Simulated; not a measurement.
# Hg4Rb4, r2SCAN: a self-consistent calculation at fixed positions

Program: an electronic-structure code (development build), plane waves with its own PAW datasets. The cell is a known structure type with other elements put in, then strained and with its atoms displaced. It was generated, and needn't be a real material.

## Input

Lengths are in Å, energies in eV and positions fractional. Keys for the starting density, mixing and convergence are left out.

```yaml
crystal:
  lattice:
    - [6.671239, 0.108956, 0.131715]
    - [-0.221472, 6.668415, -0.00839]
    - [-1.371616, -2.030869, 6.616382]
  atoms:
    - { symbol: Hg, position: [0.193116, 0.102027, 0.30279] }
    - { symbol: Hg, position: [0.800979, 0.875353, 0.705428] }
    - { symbol: Rb, position: [0.669107, 0.77888, 0.154209] }
    - { symbol: Rb, position: [0.314067, 0.206237, 0.821819] }
    - { symbol: Hg, position: [0.88462, 0.291555, 0.051254] }
    - { symbol: Hg, position: [0.136195, 0.6967, 0.946964] }
    - { symbol: Rb, position: [0.297529, 0.656513, 0.497057] }
    - { symbol: Rb, position: [0.7355, 0.356852, 0.534212] }
kpoints:
  mp_grid: { grid: [3, 3, 3], shift: [0.5, 0.0, 0.0] }
magnetization:
  spin_polarized: false
scf:
  occupations: { method: cold, width: 0.2045 }
  lower_state_search: "off"
hamiltonian:
  pseudopotentials: { kind: paw }
  xc: r2scan
basis:
  ecutwfc: 500
```

## Result

- Free energy: -68424.7738 eV per cell, -8553.0967 eV per atom (its zero depends on the PAW datasets)
- Energy extrapolated to zero smearing: -68424.7717 eV per cell
- Valence electrons: 116
- k-points at the start of the run: 14
- Spin: not polarised

Electrons near each atom are the smooth valence density's integral over a sphere (radii in Å: Hg 1.40, Rb 1.40). The spheres may overlap, only waves up to 11 Å⁻¹ are summed, and the values aren't ionic charges.

| Atom | Electrons |
|---|---|
| Hg 1 | 18.58 |
| Hg 2 | 18.59 |
| Rb 3 | 7.47 |
| Rb 4 | 7.48 |
| Hg 5 | 18.57 |
| Hg 6 | 18.59 |
| Rb 7 | 7.48 |
| Rb 8 | 7.48 |

Long-wave Fourier components of the smooth valence density, as its integral over the cell times exp(-iG·r), in electrons:

| h k l | d, Å | Re | Im |
|---|---|---|---|
| 0 0 1 | 6.641 | 16.2 | 2.45 |
| 1 0 0 | 6.547 | 28.1 | -1.48 |
| 0 1 0 | 6.384 | 11.3 | 2.06 |
| 0 1 -1 | 5.462 | 11.3 | 2.00 |
| 1 0 -1 | 5.190 | 32.7 | 0.43 |
| 1 -1 0 | 4.744 | 0.60 | 2.07 |
| 1 1 0 | 4.415 | 2.45 | -4.18 |
| 1 1 -1 | 4.411 | 40.0 | 3.32 |
| 1 0 1 | 4.268 | 3.87 | -0.81 |
| 0 1 1 | 4.052 | -25.9 | -1.71 |
| 1 -1 1 | 4.007 | -24.6 | 3.28 |
| 1 -1 -1 | 3.729 | -18.1 | 3.31 |
| 0 1 -2 | 3.374 | -30.2 | -2.74 |
| 0 0 2 | 3.321 | 3.73 | -1.06 |

This state isn't known to be the ground state.
